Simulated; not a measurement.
# IrF6K2, a composed functional: a self-consistent calculation at fixed positions

Program: an electronic-structure code (development build), plane waves with its own PAW datasets. The cell is a known structure type with other elements put in, at an estimated volume. It was generated, and needn't be a real material.

## Input

Lengths are in Å, energies in eV and positions fractional. Keys for the starting density, mixing and convergence are left out.

```yaml
crystal:
  lattice:
    - [2.96162823, 5.12968915, 0.0]
    - [-2.96162823, 5.12968915, 0.0]
    - [0.0, 0.0, 4.615551]
  atoms:
    - { symbol: Ir, position: [0.0, 0.0, 0.0] }
    - { symbol: F, position: [0.3254, 0.8373, 0.2299] }
    - { symbol: F, position: [0.8373, 0.3254, 0.2299] }
    - { symbol: F, position: [0.8373, 0.8373, 0.2299] }
    - { symbol: F, position: [0.1627, 0.1627, 0.7701] }
    - { symbol: F, position: [0.1627, 0.6746, 0.7701] }
    - { symbol: F, position: [0.6746, 0.1627, 0.7701] }
    - { symbol: K, position: [0.3333, 0.3334, 0.2955] }
    - { symbol: K, position: [0.6667, 0.6666, 0.7045] }
kpoints:
  mp_grid: { grid: [4, 4, 4], shift: [0.0, 0.0, 0.5] }
magnetization:
  spin_polarized: false
scf:
  occupations: { method: fermi_dirac }
  lower_state_search: "off"
hamiltonian:
  pseudopotentials: { kind: paw }
  xc: { exchange: { b88: 0.21, rpw86: 0.79 }, correlation: pbe }
basis:
  ecutwfc: 420
```

## Result

- Free energy: -19998.0644 eV per cell, -2222.0072 eV per atom (its zero depends on the PAW datasets)
- Energy extrapolated to zero smearing: -19997.9375 eV per cell
- Valence electrons: 77
- k-points at the start of the run: 20
- Spin: not polarised

Electrons near each atom are the smooth valence density's integral over a sphere (radii in Å: Ir 1.40, F 0.96, K 1.40). The spheres may overlap, only waves up to 11 Å⁻¹ are summed, and the values aren't ionic charges.

| Atom | Electrons |
|---|---|
| Ir 1 | 16.23 |
| F 2 | 6.69 |
| F 3 | 6.69 |
| F 4 | 6.69 |
| F 5 | 6.69 |
| F 6 | 6.69 |
| F 7 | 6.69 |
| K 8 | 7.80 |
| K 9 | 7.80 |

Long-wave Fourier components of the smooth valence density, as its integral over the cell times exp(-iG·r), in electrons:

| h k l | d, Å | Re | Im |
|---|---|---|---|
| 0 1 0 | 5.130 | 14.2 | 0.00 |
| 1 0 0 | 5.130 | 14.2 | 0.00 |
| 1 1 0 | 5.130 | 14.2 | 0.00 |
| 0 0 1 | 4.616 | 14.0 | 0.00 |
| 0 1 1 | 3.431 | 13.3 | 0.00 |
| 0 1 -1 | 3.431 | 13.1 | 0.00 |
| 1 0 1 | 3.431 | 13.3 | 0.00 |
| 1 0 -1 | 3.431 | 13.1 | 0.00 |
| 1 1 1 | 3.431 | 13.1 | 0.00 |
| 1 1 -1 | 3.431 | 13.3 | 0.00 |
| 1 -1 0 | 2.962 | 8.73 | 0.00 |
| 1 2 0 | 2.962 | 8.73 | 0.00 |
| 2 1 0 | 2.962 | 8.73 | 0.00 |
| 0 2 0 | 2.565 | -10.9 | 0.00 |

This state isn't known to be the ground state.
